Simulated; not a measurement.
# Si8Ho4Cr8, PBE: a self-consistent calculation at fixed positions

Program: an electronic-structure code (development build), plane waves with its own PAW datasets. The cell is a slab in vacuum. It was generated, and needn't be a real material.

## Input

Lengths are in Å, energies in eV and positions fractional. Keys for the starting density, mixing and convergence are left out.

```yaml
crystal:
  lattice:
    - [6.155073, 0.0, 0.0]
    - [1.268996, 3.660432, 0.0]
    - [0.0, 0.0, 23.299558]
  atoms:
    - { symbol: Si, position: [0.263324, 0.371258, 0.034892] }
    - { symbol: Si, position: [0.563507, 0.186513, 0.196734] }
    - { symbol: Si, position: [0.750068, 0.176418, 0.350706] }
    - { symbol: Si, position: [0.941299, 0.068131, 0.508034] }
    - { symbol: Si, position: [0.852322, 0.553807, 0.076562] }
    - { symbol: Si, position: [0.126917, 0.405948, 0.236196] }
    - { symbol: Si, position: [0.349386, 0.347493, 0.383764] }
    - { symbol: Si, position: [0.604324, 0.230914, 0.54196] }
    - { symbol: Ho, position: [0.17305, 0.922791, 0.138139] }
    - { symbol: Ho, position: [0.456918, 0.758743, 0.298028] }
    - { symbol: Ho, position: [0.676951, 0.727643, 0.454339] }
    - { symbol: Ho, position: [0.883687, 0.59904, 0.596833] }
    - { symbol: Cr, position: [0.500778, 0.691988, 0.018811] }
    - { symbol: Cr, position: [0.769281, 0.658742, 0.174431] }
    - { symbol: Cr, position: [0.977806, 0.47862, 0.323707] }
    - { symbol: Cr, position: [0.219453, 0.450191, 0.481435] }
    - { symbol: Cr, position: [0.661345, 0.186692, 0.098869] }
    - { symbol: Cr, position: [0.838249, 0.153682, 0.256292] }
    - { symbol: Cr, position: [0.120003, 0.902388, 0.406881] }
    - { symbol: Cr, position: [0.336328, 0.883484, 0.572116] }
kpoints:
  mp_grid: { grid: [3, 5, 1], shift: [0.5, 0.5, 0.0] }
magnetization:
  spin_polarized: false
scf:
  occupations: { method: fermi_dirac }
  lower_state_search: "off"
hamiltonian:
  pseudopotentials: { kind: paw }
  xc: pbe
basis:
  ecutwfc: 420
```

## Result

- Free energy: -77372.1901 eV per cell, -3868.6095 eV per atom (its zero depends on the PAW datasets)
- Energy extrapolated to zero smearing: -77370.5507 eV per cell
- Valence electrons: 228
- k-points at the start of the run: 8
- Spin: not polarised

Electrons near each atom are the smooth valence density's integral over a sphere (radii in Å: Si 1.40, Ho 1.40, Cr 1.40). The spheres may overlap, only waves up to 11 Å⁻¹ are summed, and the values aren't ionic charges.

| Atom | Electrons |
|---|---|
| Si 1 | 3.36 |
| Si 2 | 4.06 |
| Si 3 | 3.92 |
| Si 4 | 3.85 |
| Si 5 | 3.80 |
| Si 6 | 3.68 |
| Si 7 | 3.79 |
| Si 8 | 3.77 |
| Ho 9 | 18.94 |
| Ho 10 | 19.09 |
| Ho 11 | 19.07 |
| Ho 12 | 19.02 |
| Cr 13 | 13.25 |
| Cr 14 | 13.80 |
| Cr 15 | 13.79 |
| Cr 16 | 13.41 |
| Cr 17 | 13.67 |
| Cr 18 | 13.94 |
| Cr 19 | 13.58 |
| Cr 20 | 13.01 |

Long-wave Fourier components of the smooth valence density, as its integral over the cell times exp(-iG·r), in electrons:

| h k l | d, Å | Re | Im |
|---|---|---|---|
| 0 0 1 | 23.300 | -47.0 | -96.2 |
| 0 0 2 | 11.650 | 24.1 | -29.2 |
| 0 0 3 | 7.766 | -13.1 | 0.48 |
| 0 0 4 | 5.825 | -8.23 | -24.9 |
| 1 0 0 | 5.816 | 2.37 | 13.3 |
| 1 0 1 | 5.642 | -9.62 | 2.96 |
| 1 0 -1 | 5.642 | -26.2 | 4.88 |
| 1 0 2 | 5.203 | -3.45 | -14.6 |
| 1 0 -2 | 5.203 | -25.0 | -7.24 |
| 0 0 5 | 4.660 | -2.39 | -1.46 |
| 1 0 3 | 4.655 | -18.7 | 5.72 |
| 1 0 -3 | 4.655 | -0.42 | -7.40 |
| 1 0 4 | 4.115 | -30.8 | 15.6 |
| 1 0 -4 | 4.115 | -23.9 | -8.11 |

This state isn't known to be the ground state.
